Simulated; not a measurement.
# BaCrO3, r2SCAN50: a self-consistent calculation at fixed positions

Program: an electronic-structure code (development build), plane waves with its own PAW datasets. The cell is a known structure type with other elements put in, at an estimated volume. It was generated, and needn't be a real material.

## Input

Lengths are in Å, energies in eV and positions fractional. Keys for the starting density, mixing and convergence are left out.

```yaml
crystal:
  lattice:
    - [-3.93956033, 0.0, 0.0]
    - [0.0, -2.80350626, 2.81091628]
    - [0.0, 2.80350626, 2.81091628]
  atoms:
    - { symbol: Ba, position: [0.0, 0.0, 0.0], spin: 0.0 }
    - { symbol: Cr, position: [0.5, 0.5169, 0.5169], spin: 3.0 }
    - { symbol: O, position: [0.0, 0.401, 0.401], spin: 0.0 }
    - { symbol: O, position: [0.5, 0.9926, 0.5046], spin: 0.0 }
    - { symbol: O, position: [0.5, 0.5046, 0.9926], spin: 0.0 }
kpoints:
  mp_grid: { grid: [5, 5, 5], shift: [0, 0, 0] }
magnetization:
  spin_polarized: true
scf:
  occupations: { method: gaussian, width: 0.0246 }
hamiltonian:
  pseudopotentials: { kind: paw }
  xc: r2scan50
basis:
  ecutwfc: 500
```

## Result

- Free energy: -11051.0782 eV per cell, -2210.2156 eV per atom (its zero depends on the PAW datasets)
- Energy extrapolated to zero smearing: -11051.0782 eV per cell
- Valence electrons: 42
- k-points at the start of the run: 27
- Spin: collinear
- Total spin moment of the cell: about 2.0 μB

Electrons near each atom are the smooth valence density's integral over a sphere (radii in Å: Ba 1.40, Cr 1.40, O 0.95). The spheres may overlap, only waves up to 11 Å⁻¹ are summed, and the values aren't ionic charges. The spin moments are the program's own, from other spheres that don't overlap.

| Atom | Electrons | Spin moment, μB |
|---|---|---|
| Ba 1 | 7.50 | -0.01 |
| Cr 2 | 13.87 | 2.36 |
| O 3 | 5.78 | -0.13 |
| O 4 | 5.60 | -0.70 |
| O 5 | 5.82 | 0.07 |

Long-wave Fourier components of the smooth valence density, as the integral over the cell of the density times exp(-iG·r), in electrons:

| h k l | d, Å | Re | Im |
|---|---|---|---|
| 0 0 1 | 3.970 | -9.27 | -1.51 |
| 0 1 0 | 3.970 | -9.92 | -1.53 |
| 1 0 0 | 3.940 | -10.5 | 0.00 |
| 0 1 1 | 2.811 | 4.43 | 2.17 |
| 0 1 -1 | 2.804 | 7.60 | 0.04 |
| 1 0 1 | 2.796 | 7.96 | -3.80 |
| 1 0 -1 | 2.796 | 7.96 | 3.80 |
| 1 1 0 | 2.796 | 8.28 | -3.82 |
| 1 -1 0 | 2.796 | 8.28 | 3.82 |
| 1 1 1 | 2.288 | 2.74 | 5.24 |
| 1 -1 -1 | 2.288 | 2.74 | -5.24 |
| 1 1 -1 | 2.284 | 4.98 | 0.01 |
| 1 -1 1 | 2.284 | 4.98 | -0.01 |
| 0 0 2 | 1.985 | 14.1 | 1.65 |

This state isn't known to be the ground state. A hybrid can settle in a wrong state on a partly filled d or f shell, so these values are doubtful.
